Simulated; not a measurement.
# GdAs, PBE: a self-consistent calculation at fixed positions

Program: an electronic-structure code (development build), plane waves with its own PAW datasets. The cell is a known structure type with other elements put in, then strained and with its atoms displaced. It was generated, and needn't be a real material.

## Input

Lengths are in Å, energies in eV and positions fractional. Keys for the starting density, mixing and convergence are left out.

```yaml
crystal:
  lattice:
    - [-0.003763, 2.942038, 2.946097]
    - [2.937505, 0.001964, 2.94037]
    - [2.958965, 2.957771, -0.019496]
  atoms:
    - { symbol: Gd, position: [0.038216, 0.005958, 0.001364] }
    - { symbol: As, position: [0.465899, 0.48925, 0.583842] }
kpoints:
  mp_grid: { grid: [5, 5, 5], shift: [0.0, 0.5, 0.0] }
magnetization:
  spin_polarized: false
scf:
  occupations: { method: fermi_dirac }
  lower_state_search: "off"
hamiltonian:
  pseudopotentials: { kind: paw }
  xc: pbe
basis:
  ecutwfc: 420
```

## Result

- Free energy: -14183.8976 eV per cell, -7091.9488 eV per atom (its zero depends on the PAW datasets)
- Energy extrapolated to zero smearing: -14183.4779 eV per cell
- Valence electrons: 33
- k-points at the start of the run: 63
- Spin: not polarised

Electrons near each atom are the smooth valence density's integral over a sphere (radii in Å: Gd 1.40, As 1.40). The spheres may overlap, only waves up to 11 Å⁻¹ are summed, and the values aren't ionic charges.

| Atom | Electrons |
|---|---|
| Gd 1 | 15.86 |
| As 2 | 14.21 |

Long-wave Fourier components of the smooth valence density, as the integral over the cell of the density times exp(-iG·r), in electrons:

| h k l | d, Å | Re | Im |
|---|---|---|---|
| 0 0 1 | 3.429 | 2.16 | 5.46 |
| 1 0 0 | 3.405 | 0.56 | -5.12 |
| 1 1 1 | 3.399 | 0.50 | -0.62 |
| 0 1 0 | 3.396 | 0.66 | -1.18 |
| 1 1 0 | 2.953 | 19.5 | -0.03 |
| 0 1 1 | 2.950 | 19.3 | -4.93 |
| 1 0 1 | 2.949 | 19.5 | -5.62 |
| 1 0 -1 | 2.096 | 12.4 | 3.40 |
| 1 1 2 | 2.092 | 12.1 | -7.24 |
| 0 1 -1 | 2.091 | 13.2 | 3.96 |
| 2 1 1 | 2.082 | 13.5 | -3.75 |
| 1 -1 0 | 2.079 | 14.2 | -0.33 |
| 1 2 1 | 2.078 | 13.9 | -3.52 |
| 1 1 -1 | 1.788 | 0.96 | -6.01 |

This state isn't known to be the ground state. Spin polarisation was switched off, and a magnetic state may lie much lower.
